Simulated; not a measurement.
# PtCdN6C6, r2SCAN: a self-consistent calculation at fixed positions

Program: an electronic-structure code (development build), plane waves with its own PAW datasets. The cell matches entry 4100925 of the Crystallography Open Database, at 1.000 times its volume per atom.

## Input

Lengths are in Å, energies in eV and positions fractional. Keys for the starting density, mixing and convergence are left out.

```yaml
crystal:
  lattice:
    - [0.0, 5.469, 5.469]
    - [5.469, 0.0, 5.469]
    - [5.469, 5.469, 0.0]
  atoms:
    - { symbol: Pt, position: [0.0, 0.0, 0.0] }
    - { symbol: Cd, position: [0.5, 0.5, 0.5] }
    - { symbol: "N", position: [0.714, 0.714, 0.286] }
    - { symbol: "N", position: [0.286, 0.286, 0.714] }
    - { symbol: "N", position: [0.286, 0.714, 0.714] }
    - { symbol: "N", position: [0.714, 0.286, 0.286] }
    - { symbol: "N", position: [0.714, 0.286, 0.714] }
    - { symbol: "N", position: [0.286, 0.714, 0.286] }
    - { symbol: C, position: [0.8145, 0.8145, 0.1855] }
    - { symbol: C, position: [0.1855, 0.1855, 0.8145] }
    - { symbol: C, position: [0.1855, 0.8145, 0.8145] }
    - { symbol: C, position: [0.8145, 0.1855, 0.1855] }
    - { symbol: C, position: [0.8145, 0.1855, 0.8145] }
    - { symbol: C, position: [0.1855, 0.8145, 0.1855] }
kpoints:
  mp_grid: { grid: [3, 3, 3], shift: [0.0, 0.0, 0.0] }
magnetization:
  spin_polarized: false
scf:
  occupations: { method: fermi_dirac }
  lower_state_search: "off"
hamiltonian:
  pseudopotentials: { kind: paw }
  xc: r2scan
basis:
  ecutwfc: 500
```

## Result

- Free energy: -24618.2635 eV per cell, -1758.4474 eV per atom (its zero depends on the PAW datasets)
- Energy extrapolated to zero smearing: -24618.2635 eV per cell
- Valence electrons: 92
- k-points at the start of the run: 4
- Spin: not polarised

Electrons near each atom are the smooth valence density's integral over a sphere (radii in Å: Pt 1.40, Cd 1.40, N 1.02, C 1.06). The spheres may overlap, only waves up to 11 Å⁻¹ are summed, and the values aren't ionic charges.

| Atom | Electrons |
|---|---|
| Pt 1 | 17.73 |
| Cd 2 | 18.59 |
| N 3 | 5.48 |
| N 4 | 5.48 |
| N 5 | 5.48 |
| N 6 | 5.48 |
| N 7 | 5.48 |
| N 8 | 5.48 |
| C 9 | 4.91 |
| C 10 | 4.91 |
| C 11 | 4.91 |
| C 12 | 4.91 |
| C 13 | 4.91 |
| C 14 | 4.91 |

Long-wave Fourier components of the smooth valence density, as its integral over the cell times exp(-iG·r), in electrons:

| h k l | d, Å | Re | Im |
|---|---|---|---|
| 0 0 1 | 6.315 | -0.24 | 0.00 |
| 0 1 0 | 6.315 | -0.24 | 0.00 |
| 1 0 0 | 6.315 | -0.24 | 0.00 |
| 1 1 1 | 6.315 | -0.24 | 0.00 |
| 0 1 1 | 5.469 | 50.9 | 0.00 |
| 1 0 1 | 5.469 | 50.9 | 0.00 |
| 1 1 0 | 5.469 | 50.9 | 0.00 |
| 0 1 -1 | 3.867 | 19.9 | 0.00 |
| 1 0 -1 | 3.867 | 19.9 | 0.00 |
| 1 1 2 | 3.867 | 19.9 | 0.00 |
| 1 2 1 | 3.867 | 19.9 | 0.00 |
| 1 -1 0 | 3.867 | 19.9 | 0.00 |
| 2 1 1 | 3.867 | 19.9 | 0.00 |
| 0 1 2 | 3.298 | -2.02 | 0.00 |

This state isn't known to be the ground state.
